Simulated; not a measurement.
# V, r2SCAN: a self-consistent calculation at fixed positions

Program: an electronic-structure code (development build), plane waves with its own PAW datasets. The system is an isolated atom, molecule or cluster in a periodic box.

## Input

Lengths are in Å, energies in eV and positions fractional. Keys for the starting density, mixing and convergence are left out.

```yaml
crystal:
  lattice:
    - [9.313533, 0.0, 0.0]
    - [0.0, 8.960368, 0.0]
    - [0.0, 0.0, 8.767782]
  atoms:
    - { symbol: V, position: [0.5, 0.5, 0.5], spin: 3.0 }
kpoints:
  mp_grid: { grid: [1, 1, 1], shift: [0.0, 0.0, 0.0] }
magnetization:
  spin_polarized: true
scf:
  occupations: { method: fermi_dirac, width: 0.0276 }
hamiltonian:
  pseudopotentials: { kind: paw }
  xc: r2scan
basis:
  ecutwfc: 500
```

## Result

- Free energy: -2912.4156 eV per cell, -2912.4156 eV per atom (its zero depends on the PAW datasets)
- Energy extrapolated to zero smearing: -2912.4156 eV per cell
- Valence electrons: 13
- k-points at the start of the run: 1 (the crystal's symmetry wasn't imposed)
- Spin: collinear
- Total spin moment of the cell: about 5.0 μB

Electrons near each atom are the smooth valence density's integral over a sphere (radii in Å: V 1.40). The spheres may overlap, only waves up to 11 Å⁻¹ are summed, and the values aren't ionic charges. The spin moments are the program's own, from other spheres that don't overlap.

| Atom | Electrons | Spin moment, μB |
|---|---|---|
| V 1 | 11.69 | 4.98 |

Long-wave Fourier components of the smooth valence density, as its integral over the cell times exp(-iG·r), in electrons:

| h k l | d, Å | Re | Im |
|---|---|---|---|
| 1 0 0 | 9.313 | -12.2 | 0.00 |
| 0 1 0 | 8.960 | -12.2 | 0.00 |
| 0 0 1 | 8.768 | -12.2 | 0.00 |
| 1 1 0 | 6.457 | 11.6 | 0.00 |
| 1 -1 0 | 6.457 | 11.5 | 0.00 |
| 1 0 1 | 6.384 | 11.6 | 0.00 |
| 1 0 -1 | 6.384 | 11.5 | 0.00 |
| 0 1 1 | 6.267 | 11.5 | 0.00 |
| 0 1 -1 | 6.267 | 11.4 | 0.00 |
| 1 1 1 | 5.199 | -11.0 | 0.00 |
| 1 1 -1 | 5.199 | -10.9 | 0.00 |
| 1 -1 1 | 5.199 | -10.9 | 0.00 |
| 1 -1 -1 | 5.199 | -10.9 | 0.00 |
| 2 0 0 | 4.657 | 10.6 | 0.00 |

This state isn't known to be the ground state.
